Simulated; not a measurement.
# Se2LaSc, PBE: a self-consistent calculation at fixed positions

Program: an electronic-structure code (development build), plane waves with its own PAW datasets. The cell is a known structure type with other elements put in, at an estimated volume. It was generated, and needn't be a real material.

## Input

Lengths are in Å, energies in eV and positions fractional. Keys for the starting density, mixing and convergence are left out.

```yaml
crystal:
  lattice:
    - [3.924544, 0.0, 0.0]
    - [-1.962272, 3.398758, 0.0]
    - [0.0, -2.265836, 7.424398]
  atoms:
    - { symbol: Se, position: [0.2322, 0.4644, 0.6966] }
    - { symbol: Se, position: [0.7678, 0.5356, 0.3034] }
    - { symbol: La, position: [0.5, 0.0, 0.5] }
    - { symbol: Sc, position: [0.0, 0.0, 0.0] }
kpoints:
  mp_grid: { grid: [5, 6, 3], shift: [0.5, 0.0, 0.0] }
magnetization:
  spin_polarized: false
scf:
  occupations: { method: methfessel_paxton, width: 0.0704 }
  lower_state_search: "off"
hamiltonian:
  pseudopotentials: { kind: paw }
  xc: pbe
basis:
  ecutwfc: 420
```

## Result

- Free energy: -19327.9610 eV per cell, -4831.9902 eV per atom (its zero depends on the PAW datasets)
- Energy extrapolated to zero smearing: -19327.9611 eV per cell
- Valence electrons: 54
- k-points at the start of the run: 46
- Spin: not polarised

Electrons near each atom are the smooth valence density's integral over a sphere (radii in Å: Se 1.40, La 1.40, Sc 1.40). The spheres may overlap, only waves up to 11 Å⁻¹ are summed, and the values aren't ionic charges.

| Atom | Electrons |
|---|---|
| Se 1 | 15.31 |
| Se 2 | 15.31 |
| La 3 | 8.62 |
| Sc 4 | 9.25 |

Long-wave Fourier components of the smooth valence density, as its integral over the cell times exp(-iG·r), in electrons:

| h k l | d, Å | Re | Im |
|---|---|---|---|
| 0 0 1 | 7.424 | -9.17 | 0.00 |
| 0 0 2 | 3.712 | -6.34 | 0.00 |
| 1 0 0 | 3.360 | 4.55 | 0.00 |
| 0 1 -1 | 3.360 | 4.55 | 0.00 |
| 1 -1 0 | 3.360 | 4.56 | 0.00 |
| 1 0 -1 | 3.251 | -11.1 | 0.00 |
| 1 -1 1 | 3.251 | -11.1 | 0.00 |
| 0 1 0 | 3.251 | -11.2 | 0.00 |
| 0 1 -2 | 2.901 | 29.1 | 0.00 |
| 1 0 1 | 2.901 | 29.1 | 0.00 |
| 1 -1 -1 | 2.901 | 29.1 | 0.00 |
| 0 1 1 | 2.702 | 13.2 | 0.00 |
| 1 0 -2 | 2.702 | 13.2 | 0.00 |
| 1 -1 2 | 2.702 | 13.2 | 0.00 |

This state isn't known to be the ground state.
